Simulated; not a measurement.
# BaSnAg2Se4, a composed functional: a self-consistent calculation at fixed positions

Program: an electronic-structure code (development build), plane waves with its own PAW datasets. The cell is a known structure type with other elements put in, at an estimated volume, with no exact symmetry. It was generated, and needn't be a real material.

## Input

Lengths are in Å, energies in eV and positions fractional. Keys for the starting density, mixing and convergence are left out.

```yaml
crystal:
  lattice:
    - [-3.68529525, 4.38577842, 3.66396028]
    - [3.89052634, -4.2797327, 3.75177904]
    - [3.66358687, 4.26067268, -3.53837256]
  atoms:
    - { symbol: Ba, position: [0.048538, 0.039881, 0.003749] }
    - { symbol: Sn, position: [0.443563, 0.011692, 0.548656] }
    - { symbol: Ag, position: [0.26819, 0.530472, 0.744335] }
    - { symbol: Ag, position: [0.775516, 0.533461, 0.2854] }
    - { symbol: Se, position: [0.518189, 0.351598, 0.51638] }
    - { symbol: Se, position: [0.880696, 0.990469, 0.504585] }
    - { symbol: Se, position: [0.571812, 0.987514, 0.835433] }
    - { symbol: Se, position: [0.139263, 0.618059, 0.173109] }
kpoints:
  mp_grid: { grid: [3, 4, 3], shift: [0.0, 0.0, 0.0] }
magnetization:
  spin_polarized: false
scf:
  occupations: { method: fermi_dirac }
  lower_state_search: "off"
hamiltonian:
  pseudopotentials: { kind: paw }
  xc:
    exchange: { pbe: { weight: 1.0, kappa: 0.912, mu: 0.2253 } }
    correlation: { pbe: { weight: 1.0, beta: 0.0776 } }
basis:
  ecutwfc: 420
```

## Result

- Free energy: -49051.0248 eV per cell, -6131.3781 eV per atom (its zero depends on the PAW datasets)
- Energy extrapolated to zero smearing: -49051.0163 eV per cell
- Valence electrons: 126
- k-points at the start of the run: 19
- Spin: not polarised

Electrons near each atom are the smooth valence density's integral over a sphere (radii in Å: Ba 1.40, Sn 1.40, Ag 1.40, Se 1.40). The spheres may overlap, only waves up to 11 Å⁻¹ are summed, and the values aren't ionic charges.

| Atom | Electrons |
|---|---|
| Ba 1 | 7.33 |
| Sn 2 | 12.84 |
| Ag 3 | 17.86 |
| Ag 4 | 17.97 |
| Se 5 | 15.17 |
| Se 6 | 14.96 |
| Se 7 | 15.54 |
| Se 8 | 15.03 |

Long-wave Fourier components of the smooth valence density, as its integral over the cell times exp(-iG·r), in electrons:

| h k l | d, Å | Re | Im |
|---|---|---|---|
| 1 0 0 | 5.706 | -10.8 | 0.43 |
| 1 -1 0 | 5.702 | -12.3 | 0.70 |
| 0 0 1 | 5.667 | -23.0 | 5.13 |
| 0 1 -1 | 5.544 | -12.7 | -10.0 |
| 0 1 0 | 5.439 | -5.15 | 4.26 |
| 1 0 -1 | 5.143 | -0.99 | 13.3 |
| 1 -1 1 | 4.322 | -46.5 | 11.6 |
| 1 -1 -1 | 3.773 | 16.4 | 14.8 |
| 1 1 -1 | 3.702 | 11.3 | -4.78 |
| 1 0 1 | 3.412 | 27.5 | -34.9 |
| 1 -2 1 | 3.356 | 23.4 | -20.1 |
| 2 -1 0 | 3.349 | 34.5 | 25.2 |
| 0 1 -2 | 3.270 | 37.5 | -27.7 |
| 0 1 1 | 3.205 | 3.52 | 30.4 |

This state isn't known to be the ground state.
